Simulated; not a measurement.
# Ti2O4, r2SCAN with spin-orbit coupling: a self-consistent calculation at fixed positions

Program: an electronic-structure code (development build), plane waves with its own PAW datasets. The cell is strained, with displaced atoms. It was generated, and needn't be a real material.

## Input

Lengths are in Å, energies in eV and positions fractional. Keys for the starting density, mixing and convergence are left out.

```yaml
crystal:
  lattice:
    - [-1.9542591, 1.94146449, 4.8848741]
    - [1.91552285, -1.94168843, 4.86956637]
    - [1.95864925, 1.94607859, -4.88496311]
  atoms:
    - { symbol: Ti, position: [0.98081684, 0.00880884, 0.98473127], spin: 1, spin_axis: [0.34906, 0.34682, -0.87056] }
    - { symbol: Ti, position: [0.76181911, 0.27008126, 0.54332947], spin: 1, spin_axis: [0.34906, 0.34682, -0.87056] }
    - { symbol: O, position: [0.1669535, 0.17968578, 0.98576983] }
    - { symbol: O, position: [0.93527816, 0.43992653, 0.49034977] }
    - { symbol: O, position: [0.55273646, 0.08467139, 0.49463123] }
    - { symbol: O, position: [0.80723309, 0.80231206, 0.96217649] }
kpoints:
  mp_grid: { grid: [5, 5, 7], shift: [0.5, 0.5, 0.5] }
magnetization:
  noncollinear: true
  spin_orbit: true
scf:
  occupations: { method: fermi_dirac }
hamiltonian:
  pseudopotentials: { kind: paw_fr }
  xc: r2scan
total_charge: 2
basis:
  ecutwfc: 500
```

## Result

- Free energy: -7299.4821 eV per cell, -1216.5804 eV per atom (its zero depends on the PAW datasets)
- Energy extrapolated to zero smearing: -7299.4397 eV per cell
- Valence electrons: 46
- k-points at the start of the run: 175
- Spin: spinor wavefunctions
- Total spin moment of the cell: about (0.7, 0.7, -1.7) μB

Electrons near each atom are the smooth valence density's integral over a sphere (radii in Å: Ti 1.40, O 0.95). The spheres may overlap, only waves up to 11 Å⁻¹ are summed, and the values aren't ionic charges. The spin moments are the program's own, under a smooth weight round each atom that overlaps its neighbours', so an atom can show some of a neighbour's spin and they needn't add up to the total.

| Atom | Electrons | Spin moment (x, y, z), μB |
|---|---|---|
| Ti 1 | 12.14 | 0.02, 0.02, -0.06 |
| Ti 2 | 11.92 | 0.02, 0.02, -0.04 |
| O 3 | 5.68 | 0.14, 0.14, -0.34 |
| O 4 | 5.51 | 0.27, 0.27, -0.67 |
| O 5 | 5.70 | 0.13, 0.13, -0.32 |
| O 6 | 5.65 | 0.17, 0.17, -0.42 |

Long-wave Fourier components of the smooth valence density, as its integral over the cell times exp(-iG·r), in electrons:

| h k l | d, Å | Re | Im |
|---|---|---|---|
| 1 1 -1 | 4.877 | 0.69 | -1.49 |
| 0 1 -1 | 3.611 | 11.5 | 10.3 |
| 1 0 0 | 3.611 | 12.5 | 12.7 |
| 1 0 -1 | 3.610 | 14.4 | -11.4 |
| 0 1 0 | 3.591 | 10.3 | -12.3 |
| 0 0 1 | 2.747 | 0.11 | 3.44 |
| 1 -1 0 | 2.741 | 0.00 | 0.06 |
| 2 1 -2 | 2.500 | -3.91 | -0.37 |
| 1 2 -2 | 2.494 | 1.26 | 1.21 |
| 2 1 -1 | 2.494 | -1.19 | 1.19 |
| 1 2 -1 | 2.481 | -2.21 | -1.92 |
| 2 2 -2 | 2.439 | 9.40 | 0.55 |
| 1 1 -2 | 2.399 | 2.15 | 2.79 |
| 2 0 -1 | 2.395 | 1.89 | 1.46 |

This state isn't known to be the ground state.
